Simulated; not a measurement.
# B8Os6Sc2, PBE: a self-consistent calculation at fixed positions

Program: an electronic-structure code (development build), plane waves with its own PAW datasets. The cell matches entry 1511504 of the Crystallography Open Database, at 0.972 times its volume per atom.

## Input

Lengths are in Å, energies in eV and positions fractional. Keys for the starting density, mixing and convergence are left out.

```yaml
crystal:
  lattice:
    - [2.922705, 0.0, 0.0]
    - [1.461353, -5.84333, 0.0]
    - [0.0, 0.0, -9.727161]
  atoms:
    - { symbol: B, position: [0.646, 0.708, 0.75] }
    - { symbol: B, position: [0.354, 0.292, 0.25] }
    - { symbol: Os, position: [0.2014, 0.5972, 0.3918] }
    - { symbol: Os, position: [0.7986, 0.4028, 0.8918] }
    - { symbol: Os, position: [0.7986, 0.4028, 0.6082] }
    - { symbol: Os, position: [0.2014, 0.5972, 0.1082] }
    - { symbol: B, position: [0.368, 0.264, 0.75] }
    - { symbol: B, position: [0.632, 0.736, 0.25] }
    - { symbol: Sc, position: [0.5, 0.0, 0.0] }
    - { symbol: Sc, position: [0.5, 0.0, 0.5] }
    - { symbol: B, position: [0.153, 0.694, 0.892] }
    - { symbol: B, position: [0.847, 0.306, 0.392] }
    - { symbol: B, position: [0.847, 0.306, 0.108] }
    - { symbol: B, position: [0.153, 0.694, 0.608] }
    - { symbol: Os, position: [0.0106, 0.9788, 0.75] }
    - { symbol: Os, position: [0.9894, 0.0212, 0.25] }
kpoints:
  mp_grid: { grid: [6, 3, 2], shift: [0.0, 0.5, 0.0] }
magnetization:
  spin_polarized: false
scf:
  occupations: { method: fermi_dirac }
  lower_state_search: "off"
hamiltonian:
  pseudopotentials: { kind: paw }
  xc: pbe
basis:
  ecutwfc: 420
```

## Result

- Free energy: -73833.0962 eV per cell, -4614.5685 eV per atom (its zero depends on the PAW datasets)
- Energy extrapolated to zero smearing: -73833.0407 eV per cell
- Valence electrons: 142
- k-points at the start of the run: 20
- Spin: not polarised

Electrons near each atom are the smooth valence density's integral over a sphere (radii in Å: B 1.15, Os 1.40, Sc 1.40). The spheres may overlap, only waves up to 11 Å⁻¹ are summed, and the values aren't ionic charges.

| Atom | Electrons |
|---|---|
| B 1 | 3.32 |
| B 2 | 3.32 |
| Os 3 | 15.40 |
| Os 4 | 15.40 |
| Os 5 | 15.40 |
| Os 6 | 15.40 |
| B 7 | 3.44 |
| B 8 | 3.44 |
| Sc 9 | 9.91 |
| Sc 10 | 9.91 |
| B 11 | 3.25 |
| B 12 | 3.25 |
| B 13 | 3.25 |
| B 14 | 3.25 |
| Os 15 | 15.54 |
| Os 16 | 15.54 |

Long-wave Fourier components of the smooth valence density, as its integral over the cell times exp(-iG·r), in electrons:

| h k l | d, Å | Re | Im |
|---|---|---|---|
| 0 1 0 | 5.843 | -4.08 | 0.00 |
| 0 1 1 | 5.009 | 9.96 | 0.00 |
| 0 1 -1 | 5.009 | -9.96 | 0.00 |
| 0 0 2 | 4.864 | -4.45 | 0.00 |
| 0 1 2 | 3.738 | -13.5 | 0.00 |
| 0 1 -2 | 3.738 | -13.5 | 0.00 |
| 0 2 0 | 2.922 | 32.6 | 0.00 |
| 1 0 0 | 2.835 | 15.1 | 0.00 |
| 1 1 0 | 2.835 | 15.1 | 0.00 |
| 0 1 3 | 2.835 | 15.5 | 0.00 |
| 0 1 -3 | 2.835 | -15.5 | 0.00 |
| 0 2 1 | 2.798 | -21.6 | 0.00 |
| 0 2 -1 | 2.798 | 21.6 | 0.00 |
| 1 0 1 | 2.722 | -16.1 | 0.00 |

This state isn't known to be the ground state.
